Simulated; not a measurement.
# Sn4Rh2, a composed functional: a self-consistent calculation at fixed positions

Program: an electronic-structure code (development build), plane waves with its own PAW datasets. The cell is a known structure type with other elements put in, at an estimated volume. It was generated, and needn't be a real material.

## Input

Lengths are in Å, energies in eV and positions fractional. Keys for the starting density, mixing and convergence are left out.

```yaml
crystal:
  lattice:
    - [-3.171839, 3.171839, 2.826308]
    - [3.171839, -3.171839, 2.826308]
    - [3.171839, 3.171839, -2.826308]
  atoms:
    - { symbol: Sn, position: [0.665, 0.165, 0.83] }
    - { symbol: Sn, position: [0.165, 0.335, 0.5] }
    - { symbol: Sn, position: [0.335, 0.835, 0.17] }
    - { symbol: Sn, position: [0.835, 0.665, 0.5] }
    - { symbol: Rh, position: [0.25, 0.25, 0.0] }
    - { symbol: Rh, position: [0.75, 0.75, 0.0] }
kpoints:
  mp_grid: { grid: [4, 4, 4], shift: [0.5, 0.5, 0.5] }
magnetization:
  spin_polarized: false
scf:
  occupations: { method: gaussian, width: 0.0118 }
  lower_state_search: "off"
hamiltonian:
  pseudopotentials: { kind: paw }
  xc:
    exchange: { pbe: { weight: 1.0, kappa: 1.003, mu: 0.2427 } }
    correlation: pbe
basis:
  ecutwfc: 420
```

## Result

- Free energy: -37038.6383 eV per cell, -6173.1064 eV per atom (its zero depends on the PAW datasets)
- Energy extrapolated to zero smearing: -37038.6382 eV per cell
- Valence electrons: 90
- k-points at the start of the run: 11
- Spin: not polarised

Electrons near each atom are the smooth valence density's integral over a sphere (radii in Å: Sn 1.40, Rh 1.40). The spheres may overlap, only waves up to 11 Å⁻¹ are summed, and the values aren't ionic charges.

| Atom | Electrons |
|---|---|
| Sn 1 | 12.34 |
| Sn 2 | 12.34 |
| Sn 3 | 12.34 |
| Sn 4 | 12.34 |
| Rh 5 | 16.48 |
| Rh 6 | 16.48 |

Long-wave Fourier components of the smooth valence density, as its integral over the cell times exp(-iG·r), in electrons:

| h k l | d, Å | Re | Im |
|---|---|---|---|
| 0 0 1 | 4.486 | 16.4 | 0.00 |
| 1 -1 0 | 4.486 | 16.4 | 0.00 |
| 1 -1 1 | 3.172 | 6.14 | 0.00 |
| 1 -1 -1 | 3.172 | 6.14 | 0.00 |
| 1 1 -1 | 2.826 | 10.4 | 0.00 |
| 0 1 1 | 2.536 | 20.9 | 0.00 |
| 0 1 -2 | 2.536 | -20.9 | 0.00 |
| 1 0 1 | 2.536 | -20.9 | 0.00 |
| 1 0 -2 | 2.536 | 20.9 | 0.00 |
| 1 -2 0 | 2.536 | -20.9 | 0.00 |
| 1 -2 1 | 2.536 | 20.9 | 0.00 |
| 2 -1 0 | 2.536 | 20.9 | 0.00 |
| 2 -1 -1 | 2.536 | -20.9 | 0.00 |
| 0 2 -1 | 2.391 | -23.9 | 0.00 |

This state isn't known to be the ground state.
